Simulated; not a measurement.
# Pd2F4, PBE +U: a self-consistent calculation at fixed positions

Program: an electronic-structure code (development build), plane waves with its own PAW datasets. The cell is a known structure type with other elements put in, at an estimated volume. It was generated, and needn't be a real material.

## Input

Lengths are in Å, energies in eV and positions fractional. Keys for the starting density, mixing and convergence are left out.

```yaml
crystal:
  lattice:
    - [5.09614945, 0.0, 0.0]
    - [0.0, 5.09614945, 0.0]
    - [0.0, 0.0, 3.34996238]
  atoms:
    - { symbol: Pd, position: [0.0, 0.0, 0.0], spin: 2.0 }
    - { symbol: Pd, position: [0.5, 0.5, 0.5], spin: 2.0 }
    - { symbol: F, position: [0.304, 0.304, 0.0] }
    - { symbol: F, position: [0.696, 0.696, 0.0] }
    - { symbol: F, position: [0.804, 0.196, 0.5] }
    - { symbol: F, position: [0.196, 0.804, 0.5] }
kpoints:
  mp_grid: { grid: [4, 4, 5], shift: [0.5, 0.5, 0.0] }
magnetization:
  spin_polarized: true
scf:
  occupations: { method: fermi_dirac, width: 0.0141 }
hamiltonian:
  pseudopotentials: { kind: paw }
  xc: pbe
  hubbard:
    projectors: all-electron-ortho-atomic
    sites: [{ species: Pd, l: d, u_eff: 1.89 }]
basis:
  ecutwfc: 420
```

## Result

- Free energy: -17173.6886 eV per cell, -2862.2814 eV per atom (its zero depends on the PAW datasets)
- Energy extrapolated to zero smearing: -17173.6886 eV per cell
- Valence electrons: 64
- k-points at the start of the run: 40 (the crystal's symmetry wasn't imposed)
- Spin: collinear
- Total spin moment of the cell: about 0.0 μB

Electrons near each atom are the smooth valence density's integral over a sphere (radii in Å: Pd 1.40, F 0.96). The spheres may overlap, only waves up to 11 Å⁻¹ are summed, and the values aren't ionic charges. The spin moments are the program's own, from other spheres that don't overlap.

| Atom | Electrons | Spin moment, μB |
|---|---|---|
| Pd 1 | 16.88 | -1.30 |
| Pd 2 | 16.88 | 1.30 |
| F 3 | 6.67 | 0.07 |
| F 4 | 6.67 | 0.07 |
| F 5 | 6.67 | -0.07 |
| F 6 | 6.67 | -0.07 |

Long-wave Fourier components of the smooth valence density, as its integral over the cell times exp(-iG·r), in electrons:

| h k l | d, Å | Re | Im |
|---|---|---|---|
| 1 1 0 | 3.603 | 28.4 | 0.00 |
| 1 -1 0 | 3.603 | 28.4 | 0.00 |
| 0 1 1 | 2.799 | 14.8 | 0.00 |
| 0 1 -1 | 2.799 | 14.8 | 0.00 |
| 1 0 1 | 2.799 | 14.8 | 0.00 |
| 1 0 -1 | 2.799 | 14.8 | 0.00 |
| 0 2 0 | 2.548 | 4.73 | 0.00 |
| 2 0 0 | 2.548 | 4.73 | 0.00 |
| 1 1 1 | 2.454 | -17.0 | 0.00 |
| 1 1 -1 | 2.454 | -17.0 | 0.00 |
| 1 -1 1 | 2.454 | 17.0 | 0.00 |
| 1 -1 -1 | 2.454 | 17.0 | 0.00 |
| 1 2 0 | 2.279 | 10.7 | 0.00 |
| 1 -2 0 | 2.279 | -10.7 | 0.00 |

This state isn't known to be the ground state.
